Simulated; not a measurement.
# Ge4Pt4Se4, a composed functional: a self-consistent calculation at fixed positions

Program: an electronic-structure code (development build), plane waves with its own PAW datasets. The cell is a known structure type with other elements put in, at an estimated volume, with no exact symmetry. It was generated, and needn't be a real material.

## Input

Lengths are in Å, energies in eV and positions fractional. Keys for the starting density, mixing and convergence are left out.

```yaml
crystal:
  lattice:
    - [6.16530581, -0.00621135, -0.00745242]
    - [-0.00627049, 6.34616172, 0.06681009]
    - [-0.00742435, 0.06592992, 5.94331426]
  atoms:
    - { symbol: Ge, position: [0.353825, 0.195851, 0.57972] }
    - { symbol: Ge, position: [0.575202, 0.854863, 0.163562] }
    - { symbol: Ge, position: [0.144944, 0.191566, 0.058387] }
    - { symbol: Ge, position: [0.902728, 0.902538, 0.627527] }
    - { symbol: Pt, position: [0.984762, 0.782785, 0.985084] }
    - { symbol: Pt, position: [0.96478, 0.302754, 0.485728] }
    - { symbol: Pt, position: [0.476338, 0.714934, 0.529102] }
    - { symbol: Pt, position: [0.479423, 0.292918, 0.017247] }
    - { symbol: Se, position: [0.604777, 0.382521, 0.347648] }
    - { symbol: Se, position: [0.416295, 0.654892, 0.917774] }
    - { symbol: Se, position: [0.865536, 0.28348, 0.87628] }
    - { symbol: Se, position: [0.149129, 0.631543, 0.336022] }
kpoints:
  mp_grid: { grid: [3, 3, 3], shift: [0.5, 0.5, 0.5] }
magnetization:
  spin_polarized: false
scf:
  occupations: { method: fermi_dirac, width: 0.0932 }
  lower_state_search: "off"
hamiltonian:
  pseudopotentials: { kind: paw }
  xc: { exchange: { b88: 0.77, pbe: 0.23 }, correlation: pbe }
basis:
  ecutwfc: 420
```

## Result

- Free energy: -89336.5681 eV per cell, -7444.7140 eV per atom (its zero depends on the PAW datasets)
- Energy extrapolated to zero smearing: -89336.5171 eV per cell
- Valence electrons: 192
- k-points at the start of the run: 14
- Spin: not polarised

Electrons near each atom are the smooth valence density's integral over a sphere (radii in Å: Ge 1.40, Pt 1.40, Se 1.40). The spheres may overlap, only waves up to 11 Å⁻¹ are summed, and the values aren't ionic charges.

| Atom | Electrons |
|---|---|
| Ge 1 | 12.82 |
| Ge 2 | 13.13 |
| Ge 3 | 13.52 |
| Ge 4 | 12.88 |
| Pt 5 | 16.99 |
| Pt 6 | 17.16 |
| Pt 7 | 17.20 |
| Pt 8 | 17.53 |
| Se 9 | 15.63 |
| Se 10 | 15.48 |
| Se 11 | 15.47 |
| Se 12 | 15.24 |

Long-wave Fourier components of the smooth valence density, as the integral over the cell of the density times exp(-iG·r), in electrons:

| h k l | d, Å | Re | Im |
|---|---|---|---|
| 0 1 0 | 6.345 | -14.4 | -6.88 |
| 1 0 0 | 6.165 | -6.59 | -5.59 |
| 0 0 1 | 5.942 | 5.62 | -5.80 |
| 1 -1 0 | 4.426 | 8.64 | 12.7 |
| 1 1 0 | 4.417 | 18.8 | -1.84 |
| 0 1 1 | 4.385 | 8.69 | 11.5 |
| 0 1 -1 | 4.291 | 3.47 | -11.4 |
| 1 0 -1 | 4.284 | 4.24 | -12.6 |
| 1 0 1 | 4.273 | -5.57 | 9.16 |
| 1 -1 -1 | 3.579 | 14.2 | -20.0 |
| 1 1 1 | 3.568 | 8.36 | 17.3 |
| 1 1 -1 | 3.523 | -2.92 | 2.64 |
| 1 -1 1 | 3.521 | 2.74 | 1.14 |
| 0 2 0 | 3.172 | -67.9 | 12.7 |

This state isn't known to be the ground state.
